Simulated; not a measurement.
# IrHgAu2S4Cs2, PBE: a self-consistent calculation at fixed positions

Program: an electronic-structure code (development build), plane waves with its own PAW datasets. The cell is a crystal's, with a point defect. It was generated, and needn't be a real material.

## Input

Lengths are in Å, energies in eV and positions fractional. Keys for the starting density, mixing and convergence are left out.

```yaml
crystal:
  lattice:
    - [6.485847, -0.01945, 0.007574]
    - [3.263686, -6.942394, 0.014133]
    - [-0.006945, 0.008887, -5.974341]
  atoms:
    - { symbol: Ir, position: [0.747695, 0.002592, 0.501094] }
    - { symbol: Hg, position: [0.253322, 0.000496, 0.500861] }
    - { symbol: Au, position: [0.504407, 0.007472, 0.997753] }
    - { symbol: Au, position: [0.003411, 0.996458, 0.998582] }
    - { symbol: S, position: [0.601813, 0.786991, 0.710992] }
    - { symbol: S, position: [0.891241, 0.214468, 0.716989] }
    - { symbol: S, position: [0.39039, 0.220142, 0.28461] }
    - { symbol: S, position: [0.107337, 0.77731, 0.282701] }
    - { symbol: Cs, position: [0.251469, 0.50186, 0.774372] }
    - { symbol: Cs, position: [0.756871, 0.495764, 0.230741] }
kpoints:
  mp_grid: { grid: [3, 3, 3], shift: [0.0, 0.0, 0.0] }
magnetization:
  spin_polarized: false
scf:
  occupations: { method: fermi_dirac }
  lower_state_search: "off"
hamiltonian:
  pseudopotentials: { kind: paw }
  xc: pbe
basis:
  ecutwfc: 420
```

## Result

- Free energy: -66999.6262 eV per cell, -6699.9626 eV per atom (its zero depends on the PAW datasets)
- Energy extrapolated to zero smearing: -66999.4800 eV per cell
- Valence electrons: 117
- k-points at the start of the run: 14
- Spin: not polarised

Electrons near each atom are the smooth valence density's integral over a sphere (radii in Å: Ir 1.40, Hg 1.40, Au 1.40, S 1.32, Cs 1.40). The spheres may overlap, only waves up to 11 Å⁻¹ are summed, and the values aren't ionic charges.

| Atom | Electrons |
|---|---|
| Ir 1 | 15.66 |
| Hg 2 | 18.63 |
| Au 3 | 17.98 |
| Au 4 | 17.99 |
| S 5 | 5.41 |
| S 6 | 5.42 |
| S 7 | 5.42 |
| S 8 | 5.38 |
| Cs 9 | 6.70 |
| Cs 10 | 6.69 |

Long-wave Fourier components of the smooth valence density, as its integral over the cell times exp(-iG·r), in electrons:

| h k l | d, Å | Re | Im |
|---|---|---|---|
| 0 1 0 | 6.933 | 57.8 | -0.83 |
| 0 0 1 | 5.974 | -1.37 | 0.51 |
| 1 1 0 | 5.888 | -0.30 | -1.29 |
| 1 0 0 | 5.861 | -0.43 | -2.83 |
| 0 1 -1 | 4.532 | -0.89 | -1.15 |
| 0 1 1 | 4.519 | -1.11 | 0.71 |
| 1 1 -1 | 4.201 | 0.36 | 3.69 |
| 1 1 1 | 4.187 | 0.72 | 4.25 |
| 1 0 -1 | 4.186 | 0.62 | 3.03 |
| 1 0 1 | 4.182 | 0.76 | 2.10 |
| 1 2 0 | 3.775 | -0.33 | -0.92 |
| 1 -1 0 | 3.753 | -1.13 | -3.32 |
| 0 2 0 | 3.466 | 46.9 | -1.04 |
| 2 1 0 | 3.243 | 19.5 | -1.02 |

This state isn't known to be the ground state.
